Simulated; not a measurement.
# Pd2Y2O4, a composed functional: a self-consistent calculation at fixed positions

Program: an electronic-structure code (development build), plane waves with its own PAW datasets. The cell is a known structure type with other elements put in, then strained and with its atoms displaced. It was generated, and needn't be a real material.

## Input

Lengths are in Å, energies in eV and positions fractional. Keys for the starting density, mixing and convergence are left out.

```yaml
crystal:
  lattice:
    - [1.705409, 2.887344, 0.02831]
    - [-1.632401, 2.845193, 0.083923]
    - [-0.19226, 0.224015, 12.16837]
  atoms:
    - { symbol: Pd, position: [0.267991, 0.335743, 0.24988] }
    - { symbol: Pd, position: [0.667933, 0.631748, 0.763511] }
    - { symbol: "Y", position: [0.976734, 0.070568, 0.991671] }
    - { symbol: "Y", position: [0.978453, 0.063239, 0.488151] }
    - { symbol: O, position: [0.317033, 0.350011, 0.083454] }
    - { symbol: O, position: [0.670472, 0.670792, 0.588924] }
    - { symbol: O, position: [0.350407, 0.318702, 0.430107] }
    - { symbol: O, position: [0.666429, 0.681203, 0.902754] }
kpoints:
  mp_grid: { grid: [6, 6, 2], shift: [0.5, 0.0, 0.5] }
magnetization:
  spin_polarized: false
scf:
  occupations: { method: fermi_dirac }
  lower_state_search: "off"
hamiltonian:
  pseudopotentials: { kind: paw }
  xc: { exchange: r2scan, correlation: pbe }
basis:
  ecutwfc: 500
```

## Result

- Free energy: -23968.9563 eV per cell, -2996.1195 eV per atom (its zero depends on the PAW datasets)
- Energy extrapolated to zero smearing: -23968.9075 eV per cell
- Valence electrons: 82
- k-points at the start of the run: 36
- Spin: not polarised

Electrons near each atom are the smooth valence density's integral over a sphere (radii in Å: Pd 1.40, Y 1.40, O 0.95). The spheres may overlap, only waves up to 11 Å⁻¹ are summed, and the values aren't ionic charges.

| Atom | Electrons |
|---|---|
| Pd 1 | 17.08 |
| Pd 2 | 17.72 |
| Y 3 | 9.36 |
| Y 4 | 9.66 |
| O 5 | 5.81 |
| O 6 | 5.74 |
| O 7 | 5.94 |
| O 8 | 6.05 |

Long-wave Fourier components of the smooth valence density, as its integral over the cell times exp(-iG·r), in electrons:

| h k l | d, Å | Re | Im |
|---|---|---|---|
| 0 0 1 | 12.157 | 1.03 | 0.76 |
| 0 0 2 | 6.078 | -3.39 | 4.45 |
| 0 0 3 | 4.052 | -5.60 | 0.06 |
| 0 0 4 | 3.039 | 24.0 | -1.34 |
| 1 0 0 | 2.916 | -5.53 | 0.10 |
| 1 1 0 | 2.864 | -11.9 | -6.20 |
| 0 1 0 | 2.850 | -12.4 | -5.19 |
| 1 0 -1 | 2.842 | 28.6 | 5.13 |
| 1 0 1 | 2.830 | -27.9 | -4.16 |
| 1 1 1 | 2.812 | 24.2 | 3.50 |
| 0 1 1 | 2.805 | -26.2 | -0.92 |
| 1 1 -1 | 2.764 | -24.5 | -5.58 |
| 0 1 -1 | 2.746 | 23.7 | 2.95 |
| 1 0 -2 | 2.639 | 13.6 | 1.78 |

This state isn't known to be the ground state.
